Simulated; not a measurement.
# RbO2, PBE: a self-consistent calculation at fixed positions

Program: an electronic-structure code (development build), plane waves with its own PAW datasets. The cell is a known structure type with other elements put in, at an estimated volume. It was generated, and needn't be a real material.

## Input

Lengths are in Å, energies in eV and positions fractional. Keys for the starting density, mixing and convergence are left out.

```yaml
crystal:
  lattice:
    - [0.0, 3.019527, 3.019527]
    - [3.019527, 0.0, 3.019527]
    - [3.019527, 3.019527, 0.0]
  atoms:
    - { symbol: Rb, position: [0.0, 0.0, 0.0] }
    - { symbol: O, position: [0.25, 0.25, 0.25] }
    - { symbol: O, position: [0.75, 0.75, 0.75] }
kpoints:
  mp_grid: { grid: [5, 5, 5], shift: [0.0, 0.0, 0.0] }
magnetization:
  spin_polarized: false
scf:
  occupations: { method: fermi_dirac }
  lower_state_search: "off"
hamiltonian:
  pseudopotentials: { kind: paw }
  xc: pbe
basis:
  ecutwfc: 420
```

## Result

- Free energy: -4394.6085 eV per cell, -1464.8695 eV per atom (its zero depends on the PAW datasets)
- Energy extrapolated to zero smearing: -4394.4612 eV per cell
- Valence electrons: 21
- k-points at the start of the run: 10
- Spin: not polarised

Electrons near each atom are the smooth valence density's integral over a sphere (radii in Å: Rb 1.40, O 0.95). The spheres may overlap, only waves up to 11 Å⁻¹ are summed, and the values aren't ionic charges.

| Atom | Electrons |
|---|---|
| Rb 1 | 7.56 |
| O 2 | 5.23 |
| O 3 | 5.23 |

Long-wave Fourier components of the smooth valence density, as the integral over the cell of the density times exp(-iG·r), in electrons:

| h k l | d, Å | Re | Im |
|---|---|---|---|
| 0 0 1 | 3.487 | 4.99 | 0.00 |
| 0 1 0 | 3.487 | 4.99 | 0.00 |
| 1 0 0 | 3.487 | 4.99 | 0.00 |
| 1 1 1 | 3.487 | 4.99 | 0.00 |
| 0 1 1 | 3.019 | -4.48 | 0.00 |
| 1 0 1 | 3.019 | -4.48 | 0.00 |
| 1 1 0 | 3.019 | -4.48 | 0.00 |
| 0 1 -1 | 2.135 | 8.50 | 0.00 |
| 1 0 -1 | 2.135 | 8.50 | 0.00 |
| 1 1 2 | 2.135 | 8.50 | 0.00 |
| 1 2 1 | 2.135 | 8.50 | 0.00 |
| 1 -1 0 | 2.135 | 8.50 | 0.00 |
| 2 1 1 | 2.135 | 8.50 | 0.00 |
| 0 1 2 | 1.821 | 1.32 | 0.00 |

This state isn't known to be the ground state.
